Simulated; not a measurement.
# I6Tl2Pb2, RPBE: a self-consistent calculation at fixed positions

Program: an electronic-structure code (development build), plane waves with its own PAW datasets. The cell is a slab in vacuum. It was generated, and needn't be a real material.

## Input

Lengths are in Å, energies in eV and positions fractional. Keys for the starting density, mixing and convergence are left out.

```yaml
crystal:
  lattice:
    - [10.31692, 0.0, 0.0]
    - [3.189578, -12.06391, 0.0]
    - [0.0, 0.0, 19.76998354]
  atoms:
    - { symbol: I, position: [0.040847, 0.717471, 0.48374156] }
    - { symbol: I, position: [0.717431, 0.213117, 0.49022916] }
    - { symbol: Tl, position: [0.377649, 0.716871, 0.48728233] }
    - { symbol: Tl, position: [0.372238, 0.221173, 0.48993437] }
    - { symbol: I, position: [0.582805, 0.907142, 0.49060935] }
    - { symbol: I, position: [0.048456, 0.387942, 0.54837338] }
    - { symbol: I, position: [0.163286, 0.030359, 0.48338803] }
    - { symbol: I, position: [0.694032, 0.555621, 0.42994472] }
    - { symbol: Pb, position: [0.873807, 0.963379, 0.49121634] }
    - { symbol: Pb, position: [0.729047, 0.437083, 0.57005528] }
kpoints:
  mp_grid: { grid: [2, 2, 1], shift: [0.5, 0.5, 0.0] }
magnetization:
  spin_polarized: false
scf:
  occupations: { method: methfessel_paxton, width: 0.2286 }
  lower_state_search: "off"
hamiltonian:
  pseudopotentials: { kind: paw }
  xc: rpbe
efield:
  axis: 3
  dipole_correction: true
basis:
  ecutwfc: 420
```

## Result

- Free energy: -91898.9474 eV per cell, -9189.8947 eV per atom (its zero depends on the PAW datasets)
- Energy extrapolated to zero smearing: -91898.9474 eV per cell
- Valence electrons: 156
- k-points at the start of the run: 2
- Spin: not polarised

Electrons near each atom are the smooth valence density's integral over a sphere (radii in Å: I 1.40, Tl 1.40, Pb 1.40). The spheres may overlap, only waves up to 11 Å⁻¹ are summed, and the values aren't ionic charges.

| Atom | Electrons |
|---|---|
| I 1 | 15.07 |
| I 2 | 15.08 |
| Tl 3 | 11.10 |
| Tl 4 | 11.08 |
| I 5 | 15.06 |
| I 6 | 15.04 |
| I 7 | 15.06 |
| I 8 | 15.04 |
| Pb 9 | 11.77 |
| Pb 10 | 11.77 |

Long-wave Fourier components of the smooth valence density, as the integral over the cell of the density times exp(-iG·r), in electrons:

| h k l | d, Å | Re | Im |
|---|---|---|---|
| 0 0 1 | 19.770 | -150 | -4.45 |
| 0 1 0 | 12.064 | 2.77 | -1.02 |
| 0 1 1 | 10.298 | 3.11 | -4.56 |
| 0 1 -1 | 10.298 | -14.6 | 5.82 |
| 1 0 0 | 9.974 | 7.29 | 21.2 |
| 0 0 2 | 9.885 | 132 | 8.69 |
| 1 0 1 | 8.905 | -5.57 | -13.0 |
| 1 0 -1 | 8.905 | -8.57 | -24.1 |
| 1 1 0 | 8.883 | 2.88 | -15.9 |
| 1 1 1 | 8.102 | -2.36 | 9.93 |
| 1 1 -1 | 8.102 | -3.37 | 15.8 |
| 0 1 2 | 7.646 | -2.17 | 10.2 |
| 0 1 -2 | 7.646 | 29.6 | -9.41 |
| 1 0 2 | 7.021 | 3.84 | 1.76 |

This state isn't known to be the ground state.
